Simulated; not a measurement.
# Rh4Ni2Sc2, PBE: a self-consistent calculation at fixed positions

Program: an electronic-structure code (development build), plane waves with its own PAW datasets. The cell is a known structure type with other elements put in, then strained and with its atoms displaced. It was generated, and needn't be a real material.

## Input

Lengths are in Å, energies in eV and positions fractional. Keys for the starting density, mixing and convergence are left out.

```yaml
crystal:
  lattice:
    - [3.81301, 0.010161, -0.024458]
    - [1.894484, -4.463961, -0.011969]
    - [0.039179, 0.000351, -6.131033]
  atoms:
    - { symbol: Rh, position: [0.362453, 0.259191, 0.066125] }
    - { symbol: Rh, position: [0.643266, 0.675353, 0.533851] }
    - { symbol: Rh, position: [0.621284, 0.738021, 0.932207] }
    - { symbol: Rh, position: [0.382221, 0.252199, 0.436195] }
    - { symbol: Ni, position: [0.212483, 0.621327, 0.759476] }
    - { symbol: Ni, position: [0.824642, 0.458036, 0.231434] }
    - { symbol: Sc, position: [0.904343, 0.172936, 0.762923] }
    - { symbol: Sc, position: [0.058789, 0.85445, 0.268439] }
kpoints:
  mp_grid: { grid: [5, 4, 3], shift: [0.0, 0.0, 0.5] }
magnetization:
  spin_polarized: false
scf:
  occupations: { method: fermi_dirac }
  lower_state_search: "off"
hamiltonian:
  pseudopotentials: { kind: paw }
  xc: pbe
basis:
  ecutwfc: 420
```

## Result

- Free energy: -41561.5848 eV per cell, -5195.1981 eV per atom (its zero depends on the PAW datasets)
- Energy extrapolated to zero smearing: -41561.4347 eV per cell
- Valence electrons: 126
- k-points at the start of the run: 31
- Spin: not polarised

Electrons near each atom are the smooth valence density's integral over a sphere (radii in Å: Rh 1.40, Ni 1.38, Sc 1.40). The spheres may overlap, only waves up to 11 Å⁻¹ are summed, and the values aren't ionic charges.

| Atom | Electrons |
|---|---|
| Rh 1 | 16.96 |
| Rh 2 | 16.99 |
| Rh 3 | 16.93 |
| Rh 4 | 16.78 |
| Ni 5 | 18.69 |
| Ni 6 | 19.06 |
| Sc 7 | 9.93 |
| Sc 8 | 9.95 |

Long-wave Fourier components of the smooth valence density, as its integral over the cell times exp(-iG·r), in electrons:

| h k l | d, Å | Re | Im |
|---|---|---|---|
| 0 0 1 | 6.131 | 1.50 | -2.43 |
| 0 1 0 | 4.469 | -25.7 | 4.49 |
| 0 1 -1 | 3.611 | 20.3 | -1.76 |
| 0 1 1 | 3.611 | -17.2 | 0.74 |
| 1 0 0 | 3.514 | -10.3 | 0.76 |
| 1 1 0 | 3.500 | -12.5 | -4.20 |
| 0 0 2 | 3.065 | -7.66 | 4.51 |
| 1 0 1 | 3.064 | 9.51 | -3.44 |
| 1 1 1 | 3.055 | -9.57 | 12.0 |
| 1 0 -1 | 3.033 | -7.44 | 1.20 |
| 1 1 -1 | 3.025 | 4.71 | -12.1 |
| 0 1 -2 | 2.528 | 15.8 | -8.27 |
| 0 1 2 | 2.528 | 4.59 | 0.44 |
| 1 -1 0 | 2.354 | 9.68 | -6.10 |

This state isn't known to be the ground state.
